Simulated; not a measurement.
# Te10Hf2, LDA: a self-consistent calculation at fixed positions

Program: an electronic-structure code (development build), plane waves with its own PAW datasets. The cell is a slab in vacuum. It was generated, and needn't be a real material.

## Input

Lengths are in Å, energies in eV and positions fractional. Keys for the starting density, mixing and convergence are left out.

```yaml
crystal:
  lattice:
    - [13.312061, 0.0, 0.0]
    - [-0.112532, -7.437232, 0.0]
    - [0.0, 0.0, 19.49043617]
  atoms:
    - { symbol: Te, position: [0.750713, 0.657326, 0.45154562] }
    - { symbol: Te, position: [0.240589, 0.426285, 0.56388867] }
    - { symbol: Te, position: [0.55661, 0.69363, 0.54837304] }
    - { symbol: Te, position: [0.050013, 0.450964, 0.45715815] }
    - { symbol: Te, position: [0.443739, 0.472646, 0.46794483] }
    - { symbol: Te, position: [0.90985, 0.665774, 0.54387134] }
    - { symbol: Hf, position: [0.744439, 0.467877, 0.55793029] }
    - { symbol: Hf, position: [0.253646, 0.641674, 0.43611133] }
    - { symbol: Te, position: [0.86292, 0.201329, 0.49471843] }
    - { symbol: Te, position: [0.340059, 0.928502, 0.51934673] }
    - { symbol: Te, position: [0.143462, 0.935757, 0.51897232] }
    - { symbol: Te, position: [0.65031, 0.180833, 0.49686993] }
kpoints:
  mp_grid: { grid: [2, 3, 1], shift: [0.5, 0.5, 0.0] }
magnetization:
  spin_polarized: false
scf:
  occupations: { method: fermi_dirac }
  lower_state_search: "off"
hamiltonian:
  pseudopotentials: { kind: paw }
  xc: lda
efield:
  axis: 3
  dipole_correction: true
  amplitude: -0.137
basis:
  ecutwfc: 420
```

## Result

- Free energy: -99219.8722 eV per cell, -8268.3227 eV per atom (its zero depends on the PAW datasets)
- Energy extrapolated to zero smearing: -99219.6935 eV per cell
- Valence electrons: 212
- k-points at the start of the run: 3
- Spin: not polarised

Electrons near each atom are the smooth valence density's integral over a sphere (radii in Å: Te 1.40, Hf 1.40). The spheres may overlap, only waves up to 11 Å⁻¹ are summed, and the values aren't ionic charges.

| Atom | Electrons |
|---|---|
| Te 1 | 14.18 |
| Te 2 | 13.95 |
| Te 3 | 14.07 |
| Te 4 | 13.99 |
| Te 5 | 14.07 |
| Te 6 | 14.15 |
| Hf 7 | 24.21 |
| Hf 8 | 23.78 |
| Te 9 | 14.07 |
| Te 10 | 14.11 |
| Te 11 | 14.07 |
| Te 12 | 14.10 |

Long-wave Fourier components of the smooth valence density, as its integral over the cell times exp(-iG·r), in electrons:

| h k l | d, Å | Re | Im |
|---|---|---|---|
| 0 0 1 | 19.490 | -201 | 5.28 |
| 1 0 0 | 13.310 | 0.60 | 2.65 |
| 1 0 1 | 10.992 | -10.9 | -4.94 |
| 1 0 -1 | 10.992 | 9.84 | -1.79 |
| 0 0 2 | 9.745 | 170 | -9.51 |
| 1 0 2 | 7.863 | 19.1 | 7.95 |
| 1 0 -2 | 7.863 | -18.4 | 2.41 |
| 0 1 0 | 7.437 | -62.6 | 23.4 |
| 0 1 1 | 6.949 | 60.4 | -20.2 |
| 0 1 -1 | 6.949 | 53.1 | -21.8 |
| 2 0 0 | 6.655 | -51.8 | 1.85 |
| 1 -1 0 | 6.535 | -21.9 | -7.12 |
| 0 0 3 | 6.497 | -127 | 12.0 |
| 1 1 0 | 6.451 | 21.3 | -18.2 |

This state isn't known to be the ground state.
